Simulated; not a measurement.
# Cu2Ti2S4, r2SCAN +U: a self-consistent calculation at fixed positions

Program: an electronic-structure code (development build), plane waves with its own PAW datasets. The cell is a known structure type with other elements put in, at an estimated volume. It was generated, and needn't be a real material.

## Input

Lengths are in Å, energies in eV and positions fractional. Keys for the starting density, mixing and convergence are left out.

```yaml
crystal:
  lattice:
    - [0.0, 5.28575886, 0.0]
    - [5.28575886, 0.0, 0.0]
    - [2.64287893, 2.64287893, -5.17676963]
  atoms:
    - { symbol: Cu, position: [0.0, 0.0, 0.0] }
    - { symbol: Cu, position: [0.75, 0.25, 0.5] }
    - { symbol: Ti, position: [0.5, 0.5, 0.0] }
    - { symbol: Ti, position: [0.25, 0.75, 0.5] }
    - { symbol: S, position: [0.375, 0.37885, 0.75] }
    - { symbol: S, position: [0.62115, 0.125, 0.25] }
    - { symbol: S, position: [0.875, 0.87115, 0.75] }
    - { symbol: S, position: [0.12885, 0.625, 0.25] }
kpoints:
  mp_grid: { grid: [4, 4, 4], shift: [0.0, 0.0, 0.0] }
magnetization:
  spin_polarized: true
scf:
  occupations: { method: gaussian, width: 0.0388 }
hamiltonian:
  pseudopotentials: { kind: paw }
  xc: r2scan
  hubbard:
    projectors: all-electron-ortho-atomic
    sites:
      - { species: Cu, l: d, u_eff: 1.17 }
      - { species: Ti, l: d, u_eff: 3.84 }
basis:
  ecutwfc: 500
```

## Result

- Free energy: -21895.8183 eV per cell, -2736.9773 eV per atom (its zero depends on the PAW datasets)
- Energy extrapolated to zero smearing: -21895.8183 eV per cell
- Valence electrons: 86
- k-points at the start of the run: 13
- Spin: collinear
- Total spin moment of the cell: about 2.0 μB

Electrons near each atom are the smooth valence density's integral over a sphere (radii in Å: Cu 1.40, Ti 1.40, S 1.32). The spheres may overlap, only waves up to 11 Å⁻¹ are summed, and the values aren't ionic charges. The spin moments are the program's own, from other spheres that don't overlap.

| Atom | Electrons | Spin moment, μB |
|---|---|---|
| Cu 1 | 18.83 | -0.02 |
| Cu 2 | 18.83 | -0.02 |
| Ti 3 | 11.30 | 0.81 |
| Ti 4 | 11.30 | 0.81 |
| S 5 | 5.71 | -0.03 |
| S 6 | 5.71 | -0.03 |
| S 7 | 5.71 | -0.03 |
| S 8 | 5.71 | -0.03 |

Long-wave Fourier components of the smooth valence density, as its integral over the cell times exp(-iG·r), in electrons:

| h k l | d, Å | Re | Im |
|---|---|---|---|
| 0 1 0 | 4.708 | 7.31 | -7.31 |
| 1 0 0 | 4.708 | 7.31 | 7.31 |
| 0 1 1 | 4.708 | 7.31 | 7.31 |
| 1 0 1 | 4.708 | 7.31 | -7.31 |
| 1 1 0 | 3.030 | 43.9 | 11.0 |
| 1 1 2 | 3.030 | 43.9 | -11.0 |
| 1 -1 1 | 3.030 | 43.9 | 11.0 |
| 1 -1 -1 | 3.030 | 43.9 | -11.0 |
| 0 1 2 | 2.890 | 7.36 | -7.36 |
| 0 1 -1 | 2.890 | 7.36 | 7.36 |
| 1 0 2 | 2.890 | 7.36 | 7.36 |
| 1 0 -1 | 2.890 | 7.36 | -7.36 |
| 0 2 1 | 2.643 | 32.2 | 0.00 |
| 2 0 1 | 2.643 | 32.2 | 0.00 |

This state isn't known to be the ground state.
